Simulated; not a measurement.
# Mn2O6La2, PBE: a self-consistent calculation at fixed positions

Program: an electronic-structure code (development build), plane waves with its own PAW datasets. The cell is a known structure type with other elements put in, at an estimated volume. It was generated, and needn't be a real material.

## Input

Lengths are in Å, energies in eV and positions fractional. Keys for the starting density, mixing and convergence are left out.

```yaml
crystal:
  lattice:
    - [3.96856572, 0.0, 0.0]
    - [0.0, 3.96856572, 0.0]
    - [0.0, 0.0, 7.93713144]
  atoms:
    - { symbol: Mn, position: [0.0, 0.0, 0.0], spin: 4.0 }
    - { symbol: Mn, position: [0.0, 0.0, 0.5], spin: 4.0 }
    - { symbol: O, position: [0.5, 0.0, 0.0] }
    - { symbol: O, position: [0.5, 0.0, 0.5] }
    - { symbol: O, position: [0.0, 0.5, 0.0] }
    - { symbol: O, position: [0.0, 0.5, 0.5] }
    - { symbol: O, position: [0.0, 0.0, 0.25] }
    - { symbol: O, position: [0.0, 0.0, 0.75] }
    - { symbol: La, position: [0.5, 0.5, 0.25] }
    - { symbol: La, position: [0.5, 0.5, 0.75] }
kpoints:
  mp_grid: { grid: [5, 5, 3], shift: [0.0, 0.0, 0.5] }
magnetization:
  spin_polarized: true
scf:
  occupations: { method: gaussian, width: 0.0244 }
hamiltonian:
  pseudopotentials: { kind: paw }
  xc: pbe
basis:
  ecutwfc: 420
```

## Result

- Free energy: -23713.1921 eV per cell, -2371.3192 eV per atom (its zero depends on the PAW datasets)
- Energy extrapolated to zero smearing: -23713.1918 eV per cell
- Valence electrons: 88
- k-points at the start of the run: 12
- Spin: collinear
- Total spin moment of the cell: about 7.3 μB

Electrons near each atom are the smooth valence density's integral over a sphere (radii in Å: Mn 1.40, O 0.95, La 1.40). The spheres may overlap, only waves up to 11 Å⁻¹ are summed, and the values aren't ionic charges. The spin moments are the program's own, from other spheres that don't overlap.

| Atom | Electrons | Spin moment, μB |
|---|---|---|
| Mn 1 | 15.20 | 3.02 |
| Mn 2 | 15.20 | 3.02 |
| O 3 | 5.67 | 0.06 |
| O 4 | 5.67 | 0.06 |
| O 5 | 5.67 | 0.06 |
| O 6 | 5.67 | 0.06 |
| O 7 | 5.67 | 0.04 |
| O 8 | 5.67 | 0.04 |
| La 9 | 8.05 | 0.01 |
| La 10 | 8.05 | 0.01 |

Long-wave Fourier components of the smooth valence density, as its integral over the cell times exp(-iG·r), in electrons:

| h k l | d, Å | Re | Im |
|---|---|---|---|
| 0 0 2 | 3.969 | 22.2 | 0.00 |
| 0 1 0 | 3.969 | 22.2 | 0.00 |
| 1 0 0 | 3.969 | 22.2 | 0.00 |
| 0 1 2 | 2.806 | 18.2 | 0.00 |
| 0 1 -2 | 2.806 | 18.2 | 0.00 |
| 1 0 2 | 2.806 | 18.2 | 0.00 |
| 1 0 -2 | 2.806 | 18.2 | 0.00 |
| 1 1 0 | 2.806 | 18.2 | 0.00 |
| 1 -1 0 | 2.806 | 18.2 | 0.00 |
| 1 1 2 | 2.291 | -8.98 | 0.00 |
| 1 1 -2 | 2.291 | -8.98 | 0.00 |
| 1 -1 2 | 2.291 | -8.98 | 0.00 |
| 1 -1 -2 | 2.291 | -8.98 | 0.00 |
| 0 0 4 | 1.984 | 35.4 | 0.00 |

This state isn't known to be the ground state.
